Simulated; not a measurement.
# Si4Th2Os4, r2SCAN: a self-consistent calculation at fixed positions

Program: an electronic-structure code (development build), plane waves with its own PAW datasets. The cell is strained, with displaced atoms. It was generated, and needn't be a real material.

## Input

Lengths are in Å, energies in eV and positions fractional. Keys for the starting density, mixing and convergence are left out.

```yaml
crystal:
  lattice:
    - [-1.867433, 6.099115, 5.023173]
    - [4.053228, 0.040516, 0.084057]
    - [1.948465, 2.050113, -5.010442]
  atoms:
    - { symbol: Si, position: [0.182511, 0.370339, 0.427052] }
    - { symbol: Si, position: [0.693566, 0.363288, 0.940908] }
    - { symbol: Si, position: [0.311048, 0.621983, 0.060266] }
    - { symbol: Si, position: [0.824248, 0.627767, 0.554261] }
    - { symbol: Th, position: [0.00169, 0.981662, 0.013174] }
    - { symbol: Th, position: [0.489359, 0.998073, 0.493289] }
    - { symbol: Os, position: [0.378739, 0.253577, 0.880825] }
    - { symbol: Os, position: [0.875381, 0.257741, 0.36972] }
    - { symbol: Os, position: [0.124293, 0.76088, 0.61668] }
    - { symbol: Os, position: [0.629105, 0.752069, 0.125226] }
kpoints:
  mp_grid: { grid: [3, 5, 4], shift: [0.5, 0.0, 0.0] }
magnetization:
  spin_polarized: false
scf:
  occupations: { method: gaussian, width: 0.0178 }
  lower_state_search: "off"
hamiltonian:
  pseudopotentials: { kind: paw }
  xc: r2scan
basis:
  ecutwfc: 500
```

## Result

- Free energy: -74643.0621 eV per cell, -7464.3062 eV per atom (its zero depends on the PAW datasets)
- Energy extrapolated to zero smearing: -74643.0615 eV per cell
- Valence electrons: 104
- k-points at the start of the run: 31
- Spin: not polarised

Electrons near each atom are the smooth valence density's integral over a sphere (radii in Å: Si 1.40, Th 1.40, Os 1.40). The spheres may overlap, only waves up to 11 Å⁻¹ are summed, and the values aren't ionic charges.

| Atom | Electrons |
|---|---|
| Si 1 | 4.23 |
| Si 2 | 4.21 |
| Si 3 | 4.20 |
| Si 4 | 4.34 |
| Th 5 | 8.60 |
| Th 6 | 8.56 |
| Os 7 | 15.23 |
| Os 8 | 15.38 |
| Os 9 | 15.32 |
| Os 10 | 15.27 |

Long-wave Fourier components of the smooth valence density, as its integral over the cell times exp(-iG·r), in electrons:

| h k l | d, Å | Re | Im |
|---|---|---|---|
| 1 0 0 | 7.563 | 0.59 | -0.26 |
| 0 0 1 | 5.186 | 0.21 | -2.49 |
| 1 0 -1 | 5.053 | -36.8 | 2.02 |
| 0 1 0 | 3.813 | 6.45 | 0.59 |
| 2 0 0 | 3.782 | 6.41 | 0.83 |
| 1 0 1 | 3.775 | 5.41 | 0.04 |
| 1 -1 -1 | 3.708 | 6.48 | 0.19 |
| 2 0 -1 | 3.624 | -0.45 | -0.22 |
| 0 1 1 | 3.574 | -0.41 | -0.41 |
| 1 -1 0 | 3.564 | 0.04 | -1.91 |
| 1 1 0 | 3.265 | 0.05 | 0.01 |
| 2 -1 -1 | 3.129 | -0.54 | -0.06 |
| 1 1 1 | 2.901 | -24.3 | 2.05 |
| 2 -1 0 | 2.844 | -24.2 | -0.83 |

This state isn't known to be the ground state.
